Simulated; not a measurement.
# Hf2Se6Tl2Zn2, BLYP: a self-consistent calculation at fixed positions

Program: an electronic-structure code (development build), plane waves with its own PAW datasets. The cell is disordered. It was generated, and needn't be a real material.

## Input

Lengths are in Å, energies in eV and positions fractional. Keys for the starting density, mixing and convergence are left out.

```yaml
crystal:
  lattice:
    - [6.437632, -0.552074, -1.166218]
    - [-0.385962, 7.855059, -0.450984]
    - [-1.072101, -1.219715, 6.670877]
  atoms:
    - { symbol: Hf, position: [0.268062, 0.145923, 0.515047] }
    - { symbol: Hf, position: [0.962992, 0.411348, 0.239272] }
    - { symbol: Se, position: [0.897921, 0.63891, 0.743463] }
    - { symbol: Se, position: [0.586911, 0.070648, 0.991313] }
    - { symbol: Se, position: [0.488232, 0.486045, 0.420683] }
    - { symbol: Se, position: [0.435755, 0.389684, 0.989063] }
    - { symbol: Tl, position: [0.134308, 0.072558, 0.986611] }
    - { symbol: Tl, position: [0.263578, 0.750148, 0.163808] }
    - { symbol: Se, position: [0.719072, 0.028262, 0.633865] }
    - { symbol: Se, position: [0.919432, 0.800631, 0.423755] }
    - { symbol: Zn, position: [0.356707, 0.781339, 0.627685] }
    - { symbol: Zn, position: [0.642348, 0.725255, 0.000165] }
kpoints:
  mp_grid: { grid: [3, 3, 3], shift: [0.0, 0.0, 0.0] }
magnetization:
  spin_polarized: false
scf:
  occupations: { method: fermi_dirac, width: 0.0208 }
  lower_state_search: "off"
hamiltonian:
  pseudopotentials: { kind: paw }
  xc: blyp
basis:
  ecutwfc: 420
```

## Result

- Free energy: -93969.3362 eV per cell, -7830.7780 eV per atom (its zero depends on the PAW datasets)
- Energy extrapolated to zero smearing: -93969.3289 eV per cell
- Valence electrons: 198
- k-points at the start of the run: 14
- Spin: not polarised

Electrons near each atom are the smooth valence density's integral over a sphere (radii in Å: Hf 1.40, Se 1.40, Tl 1.40, Zn 1.40). The spheres may overlap, only waves up to 11 Å⁻¹ are summed, and the values aren't ionic charges.

| Atom | Electrons |
|---|---|
| Hf 1 | 23.58 |
| Hf 2 | 23.56 |
| Se 3 | 14.82 |
| Se 4 | 14.86 |
| Se 5 | 14.83 |
| Se 6 | 14.90 |
| Tl 7 | 11.28 |
| Tl 8 | 11.29 |
| Se 9 | 14.83 |
| Se 10 | 14.89 |
| Zn 11 | 11.02 |
| Zn 12 | 10.97 |

Long-wave Fourier components of the smooth valence density, as its integral over the cell times exp(-iG·r), in electrons:

| h k l | d, Å | Re | Im |
|---|---|---|---|
| 0 1 0 | 7.509 | 1.93 | 2.50 |
| 0 0 1 | 6.267 | -8.50 | -8.11 |
| 1 0 0 | 6.106 | -5.92 | -6.12 |
| 0 1 -1 | 5.648 | 3.54 | -32.0 |
| 1 0 -1 | 5.423 | -2.48 | 27.0 |
| 1 -1 0 | 5.305 | 11.8 | -14.4 |
| 1 1 -1 | 4.521 | 19.1 | 6.92 |
| 1 1 0 | 4.320 | -24.6 | 3.63 |
| 1 -1 -1 | 4.281 | -20.6 | 2.96 |
| 0 1 1 | 4.263 | -17.2 | 22.7 |
| 1 -1 1 | 3.851 | -8.78 | 18.8 |
| 1 0 1 | 3.764 | -21.8 | -4.57 |
| 0 2 0 | 3.755 | 4.26 | -11.6 |
| 0 2 -1 | 3.708 | -32.1 | 7.08 |

This state isn't known to be the ground state.
